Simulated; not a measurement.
# Ta4Te4Se4Ga, PBE: a self-consistent calculation at fixed positions

Program: an electronic-structure code (development build), plane waves with its own PAW datasets. The cell matches entry 4000751 of the Crystallography Open Database, at 0.996 times its volume per atom.

## Input

Lengths are in Å, energies in eV and positions fractional. Keys for the starting density, mixing and convergence are left out.

```yaml
crystal:
  lattice:
    - [0.0, 5.414627, 5.414627]
    - [5.414627, 0.0, 5.414627]
    - [5.414627, 5.414627, 0.0]
  atoms:
    - { symbol: Ta, position: [0.5985, 0.5985, 0.5985] }
    - { symbol: Ta, position: [0.2045, 0.5985, 0.5985] }
    - { symbol: Ta, position: [0.5985, 0.5985, 0.2045] }
    - { symbol: Ta, position: [0.5985, 0.2045, 0.5985] }
    - { symbol: Te, position: [0.86367, 0.86367, 0.86367] }
    - { symbol: Te, position: [0.40899, 0.86367, 0.86367] }
    - { symbol: Te, position: [0.86367, 0.86367, 0.40899] }
    - { symbol: Te, position: [0.86367, 0.40899, 0.86367] }
    - { symbol: Se, position: [0.36673, 0.36673, 0.36673] }
    - { symbol: Se, position: [0.89981, 0.36673, 0.36673] }
    - { symbol: Se, position: [0.36673, 0.36673, 0.89981] }
    - { symbol: Se, position: [0.36673, 0.89981, 0.36673] }
    - { symbol: Ga, position: [0.0, 0.0, 0.0] }
kpoints:
  mp_grid: { grid: [3, 3, 3], shift: [0.0, 0.0, 0.0] }
magnetization:
  spin_polarized: false
scf:
  occupations: { method: fermi_dirac }
  lower_state_search: "off"
hamiltonian:
  pseudopotentials: { kind: paw }
  xc: pbe
basis:
  ecutwfc: 420
```

## Result

- Free energy: -93315.7432 eV per cell, -7178.1341 eV per atom (its zero depends on the PAW datasets)
- Energy extrapolated to zero smearing: -93315.6296 eV per cell
- Valence electrons: 193
- k-points at the start of the run: 4
- Spin: not polarised

Electrons near each atom are the smooth valence density's integral over a sphere (radii in Å: Ta 1.40, Te 1.40, Se 1.40, Ga 1.40). The spheres may overlap, only waves up to 11 Å⁻¹ are summed, and the values aren't ionic charges.

| Atom | Electrons |
|---|---|
| Ta 1 | 11.26 |
| Ta 2 | 11.26 |
| Ta 3 | 11.26 |
| Ta 4 | 11.26 |
| Te 5 | 14.27 |
| Te 6 | 14.27 |
| Te 7 | 14.27 |
| Te 8 | 14.27 |
| Se 9 | 15.18 |
| Se 10 | 15.18 |
| Se 11 | 15.18 |
| Se 12 | 15.18 |
| Ga 13 | 12.21 |

Long-wave Fourier components of the smooth valence density, as its integral over the cell times exp(-iG·r), in electrons:

| h k l | d, Å | Re | Im |
|---|---|---|---|
| 0 0 1 | 6.252 | -13.6 | 8.67 |
| 0 1 0 | 6.252 | -13.6 | 8.67 |
| 1 0 0 | 6.252 | -13.6 | 8.67 |
| 1 1 1 | 6.252 | -13.6 | -8.67 |
| 0 1 1 | 5.415 | 11.5 | 0.00 |
| 1 0 1 | 5.415 | 11.5 | 0.00 |
| 1 1 0 | 5.415 | 11.5 | 0.00 |
| 0 1 -1 | 3.829 | 15.1 | 0.00 |
| 1 0 -1 | 3.829 | 15.1 | 0.00 |
| 1 1 2 | 3.829 | 15.1 | 0.00 |
| 1 2 1 | 3.829 | 15.1 | 0.00 |
| 1 -1 0 | 3.829 | 15.1 | 0.00 |
| 2 1 1 | 3.829 | 15.1 | 0.00 |
| 0 1 2 | 3.265 | 16.8 | 6.85 |

This state isn't known to be the ground state.
